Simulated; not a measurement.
# NNiLi, a composed functional: a self-consistent calculation at fixed positions

Program: an electronic-structure code (development build), plane waves with its own PAW datasets. The cell is a crystal's, with a point defect. It was generated, and needn't be a real material.

## Input

Lengths are in Å, energies in eV and positions fractional. Keys for the starting density, mixing and convergence are left out.

```yaml
crystal:
  lattice:
    - [1.901481, 3.189005, -0.06555]
    - [-1.891514, 3.18325, -0.02453]
    - [-0.038641, -0.048991, 3.612027]
  atoms:
    - { symbol: "N", position: [0.742157, 0.599705, 0.007767] }
    - { symbol: Ni, position: [0.6617, 0.65818, 0.519028], spin: 2.0 }
    - { symbol: Li, position: [0.001111, 0.048579, 0.506073] }
kpoints:
  mp_grid: { grid: [6, 6, 5], shift: [0, 0, 0] }
magnetization:
  spin_polarized: true
scf:
  occupations: { method: cold, width: 0.0251 }
hamiltonian:
  pseudopotentials: { kind: paw }
  xc:
    exchange: hjs_pbesol
    correlation: pbesol
    exx: { coeff: 0.182, omega: 0.295 }
basis:
  ecutwfc: 420
```

## Result

- Free energy: -6391.3405 eV per cell, -2130.4468 eV per atom (its zero depends on the PAW datasets)
- Energy extrapolated to zero smearing: -6391.3405 eV per cell
- Valence electrons: 26
- k-points at the start of the run: 92
- Spin: collinear
- Total spin moment of the cell: about 1.3 μB

Electrons near each atom are the smooth valence density's integral over a sphere (radii in Å: N 1.02, Ni 1.38, Li 1.40). The spheres may overlap, only waves up to 11 Å⁻¹ are summed, and the values aren't ionic charges. The spin moments are the program's own, from other spheres that don't overlap.

| Atom | Electrons | Spin moment, μB |
|---|---|---|
| N 1 | 4.68 | 0.38 |
| Ni 2 | 18.18 | 0.74 |
| Li 3 | 3.22 | -0.01 |

Long-wave Fourier components of the smooth valence density, as its integral over the cell times exp(-iG·r), in electrons:

| h k l | d, Å | Re | Im |
|---|---|---|---|
| 0 0 1 | 3.610 | -12.7 | 1.67 |
| 1 0 0 | 3.262 | -5.68 | 15.5 |
| 0 1 0 | 3.255 | -8.78 | 13.2 |
| 1 1 0 | 3.185 | -6.05 | -16.1 |
| 1 0 -1 | 2.461 | 5.65 | -6.93 |
| 0 1 1 | 2.423 | 1.73 | -8.62 |
| 1 1 -1 | 2.422 | 0.83 | 9.60 |
| 0 1 -1 | 2.412 | 3.99 | -7.38 |
| 1 0 1 | 2.382 | 3.36 | -8.26 |
| 1 1 1 | 2.356 | 3.25 | 8.53 |
| 1 -1 0 | 1.896 | 12.4 | -1.17 |
| 2 1 0 | 1.855 | 12.6 | -0.21 |
| 1 2 0 | 1.851 | 12.4 | 1.15 |
| 0 0 2 | 1.805 | 12.4 | -2.56 |

This state isn't known to be the ground state.
